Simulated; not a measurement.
# In2ZnTe4, a composed functional: a self-consistent calculation at fixed positions

Program: an electronic-structure code (development build), plane waves with its own PAW datasets. The cell is a known structure type with other elements put in, at an estimated volume. It was generated, and needn't be a real material.

## Input

Lengths are in Å, energies in eV and positions fractional. Keys for the starting density, mixing and convergence are left out.

```yaml
crystal:
  lattice:
    - [0.0, 6.218489, 0.0]
    - [6.218489, 0.0, 0.0]
    - [3.109245, 3.109245, -6.333063]
  atoms:
    - { symbol: In, position: [0.5, 0.5, 0.0] }
    - { symbol: Zn, position: [0.0, 0.0, 0.0] }
    - { symbol: In, position: [0.75, 0.25, 0.5] }
    - { symbol: Te, position: [0.375, 0.375, 0.75] }
    - { symbol: Te, position: [0.625, 0.125, 0.25] }
    - { symbol: Te, position: [0.875, 0.875, 0.75] }
    - { symbol: Te, position: [0.125, 0.625, 0.25] }
kpoints:
  mp_grid: { grid: [2, 2, 2], shift: [0, 0, 0] }
magnetization:
  spin_polarized: false
scf:
  occupations: { method: fermi_dirac }
hamiltonian:
  pseudopotentials: { kind: paw }
  xc:
    exchange: pbe
    correlation: pbe
    exx: { coeff: 0.182, omega: 0.221 }
basis:
  ecutwfc: 420
```

## Result

The hybrid ran on the mesh above. Its free energy and density were then corrected to a 3×3×3 mesh, by adding the change that a PBE run showed between the two meshes.

- Free energy: -42455.6325 eV per cell, -6065.0904 eV per atom (its zero depends on the PAW datasets)
- Valence electrons: 102
- k-points at the start of the run: 4
- Spin: not polarised

Electrons near each atom are the smooth valence density's integral over a sphere (radii in Å: In 1.40, Zn 1.40, Te 1.40). The spheres may overlap, only waves up to 11 Å⁻¹ are summed, and the values aren't ionic charges.

| Atom | Electrons |
|---|---|
| In 1 | 11.56 |
| Zn 2 | 11.11 |
| In 3 | 11.56 |
| Te 4 | 14.19 |
| Te 5 | 14.19 |
| Te 6 | 14.19 |
| Te 7 | 14.19 |

Long-wave Fourier components of the smooth valence density, as its integral over the cell times exp(-iG·r), in electrons:

| h k l | d, Å | Re | Im |
|---|---|---|---|
| 0 0 1 | 6.333 | 10.8 | 0.00 |
| 0 1 1 | 5.582 | -0.15 | 10.6 |
| 0 1 0 | 5.582 | -0.15 | -10.6 |
| 1 0 0 | 5.582 | -0.15 | 10.6 |
| 1 0 1 | 5.582 | -0.15 | -10.6 |
| 1 1 1 | 4.397 | 9.71 | 0.00 |
| 1 -1 0 | 4.397 | 9.71 | 0.00 |
| 1 -1 -1 | 3.612 | 26.6 | -43.5 |
| 1 1 0 | 3.612 | 26.6 | 43.5 |
| 1 1 2 | 3.612 | 26.6 | -43.5 |
| 1 -1 1 | 3.612 | 26.6 | 43.5 |
| 0 1 2 | 3.493 | 0.63 | -8.31 |
| 0 1 -1 | 3.493 | 0.63 | 8.31 |
| 1 0 2 | 3.493 | 0.63 | 8.31 |

This state isn't known to be the ground state.
